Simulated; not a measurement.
# Cd3Mo3SrGeO3, revPBE: a self-consistent calculation at fixed positions

Program: an electronic-structure code (development build), plane waves with its own PAW datasets. The cell is a stack of two films. It was generated, and needn't be a real material.

## Input

Lengths are in Å, energies in eV and positions fractional. Keys for the starting density, mixing and convergence are left out.

```yaml
crystal:
  lattice:
    - [4.417919, 0.015708, -0.027795]
    - [-0.013105, -3.649593, -0.032159]
    - [-0.076135, 0.105584, 12.032628]
  atoms:
    - { symbol: Cd, position: [0.508708, 0.531062, 0.130589] }
    - { symbol: Cd, position: [0.035038, 0.645002, 0.329801] }
    - { symbol: Cd, position: [0.525285, 0.58555, 0.583756] }
    - { symbol: Mo, position: [0.999552, 0.095782, 0.109932] }
    - { symbol: Mo, position: [0.543788, 0.051002, 0.336533] }
    - { symbol: Mo, position: [0.979219, 0.065641, 0.586047] }
    - { symbol: Sr, position: [0.636786, 0.966191, 0.884521] }
    - { symbol: Ge, position: [0.113239, 0.453377, 0.761359] }
    - { symbol: O, position: [0.149819, 0.980556, 0.734637] }
    - { symbol: O, position: [0.596774, 0.407193, 0.749664] }
    - { symbol: O, position: [0.157432, 0.450241, 0.881657] }
kpoints:
  mp_grid: { grid: [4, 5, 2], shift: [0.0, 0.5, 0.5] }
magnetization:
  spin_polarized: false
scf:
  occupations: { method: fermi_dirac }
  lower_state_search: "off"
hamiltonian:
  pseudopotentials: { kind: paw }
  xc: revpbe
basis:
  ecutwfc: 420
```

## Result

- Free energy: -49206.4120 eV per cell, -4473.3102 eV per atom (its zero depends on the PAW datasets)
- Energy extrapolated to zero smearing: -49206.2061 eV per cell
- Valence electrons: 144
- k-points at the start of the run: 20
- Spin: not polarised

Electrons near each atom are the smooth valence density's integral over a sphere (radii in Å: Cd 1.40, Mo 1.40, Sr 1.40, Ge 1.40, O 0.95). The spheres may overlap, only waves up to 11 Å⁻¹ are summed, and the values aren't ionic charges.

| Atom | Electrons |
|---|---|
| Cd 1 | 18.90 |
| Cd 2 | 18.86 |
| Cd 3 | 18.94 |
| Mo 4 | 12.29 |
| Mo 5 | 12.25 |
| Mo 6 | 12.61 |
| Sr 7 | 8.15 |
| Ge 8 | 15.70 |
| O 9 | 5.89 |
| O 10 | 5.70 |
| O 11 | 6.06 |

Long-wave Fourier components of the smooth valence density, as its integral over the cell times exp(-iG·r), in electrons:

| h k l | d, Å | Re | Im |
|---|---|---|---|
| 0 0 1 | 12.030 | -9.25 | 0.85 |
| 0 0 2 | 6.015 | -21.7 | -15.9 |
| 1 0 0 | 4.418 | 0.06 | -3.89 |
| 1 0 -1 | 4.164 | -7.47 | -5.49 |
| 1 0 1 | 4.130 | 4.91 | 1.21 |
| 0 0 3 | 4.010 | 1.52 | -4.10 |
| 0 1 0 | 3.649 | -21.2 | 5.37 |
| 1 0 -2 | 3.582 | -15.7 | -4.92 |
| 1 0 2 | 3.539 | -6.29 | 25.4 |
| 0 1 -1 | 3.509 | -11.0 | -5.71 |
| 0 1 1 | 3.475 | 9.32 | -14.4 |
| 0 1 -2 | 3.145 | 14.2 | -7.50 |
| 0 1 2 | 3.096 | 4.91 | 9.76 |
| 0 0 4 | 3.008 | -33.0 | -36.8 |

This state isn't known to be the ground state.
